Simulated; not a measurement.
# VCl3, a composed functional: a self-consistent calculation at fixed positions

Program: an electronic-structure code (development build), plane waves with its own PAW datasets. The cell is a known structure type with other elements put in, at an estimated volume. It was generated, and needn't be a real material.

## Input

Lengths are in Å, energies in eV and positions fractional. Keys for the starting density, mixing and convergence are left out.

```yaml
crystal:
  lattice:
    - [4.529933, 0.0, 0.0]
    - [0.0, 4.529933, 0.0]
    - [0.0, 0.0, 4.529933]
  atoms:
    - { symbol: V, position: [0.0, 0.0, 0.0] }
    - { symbol: Cl, position: [0.0, 0.5, 0.5] }
    - { symbol: Cl, position: [0.5, 0.0, 0.5] }
    - { symbol: Cl, position: [0.5, 0.5, 0.0] }
kpoints:
  mp_grid: { grid: [2, 2, 2], shift: [0, 0, 0] }
magnetization:
  spin_polarized: false
scf:
  occupations: { method: fermi_dirac }
hamiltonian:
  pseudopotentials: { kind: paw }
  xc:
    exchange: pbe
    correlation: pbe
    exx: { coeff: 0.321, omega: 0.246 }
basis:
  ecutwfc: 420
```

## Result

The hybrid ran on the mesh above. Its free energy and density were then corrected to a 4×4×4 mesh, by adding the change that a PBE run showed between the two meshes.

- Free energy: -6149.1949 eV per cell, -1537.2987 eV per atom (its zero depends on the PAW datasets)
- Valence electrons: 34
- k-points at the start of the run: 4
- Spin: not polarised

Electrons near each atom are the smooth valence density's integral over a sphere (radii in Å: V 1.40, Cl 1.28). The spheres may overlap, only waves up to 11 Å⁻¹ are summed, and the values aren't ionic charges.

| Atom | Electrons |
|---|---|
| V 1 | 11.09 |
| Cl 2 | 6.07 |
| Cl 3 | 6.07 |
| Cl 4 | 6.07 |

Long-wave Fourier components of the smooth valence density, as the integral over the cell of the density times exp(-iG·r), in electrons:

| h k l | d, Å | Re | Im |
|---|---|---|---|
| 0 0 1 | 4.530 | 4.75 | 0.00 |
| 0 1 0 | 4.530 | 4.75 | 0.00 |
| 1 0 0 | 4.530 | 4.75 | 0.00 |
| 0 1 1 | 3.203 | 4.70 | 0.00 |
| 0 1 -1 | 3.203 | 4.70 | 0.00 |
| 1 0 1 | 3.203 | 4.70 | 0.00 |
| 1 0 -1 | 3.203 | 4.70 | 0.00 |
| 1 1 0 | 3.203 | 4.70 | 0.00 |
| 1 -1 0 | 3.203 | 4.70 | 0.00 |
| 1 1 1 | 2.615 | 15.7 | 0.00 |
| 1 1 -1 | 2.615 | 15.7 | 0.00 |
| 1 -1 1 | 2.615 | 15.7 | 0.00 |
| 1 -1 -1 | 2.615 | 15.7 | 0.00 |
| 0 0 2 | 2.265 | 12.7 | 0.00 |

A later search on this cell and these settings reached a state 94 meV per atom lower, so the state above isn't the ground state.
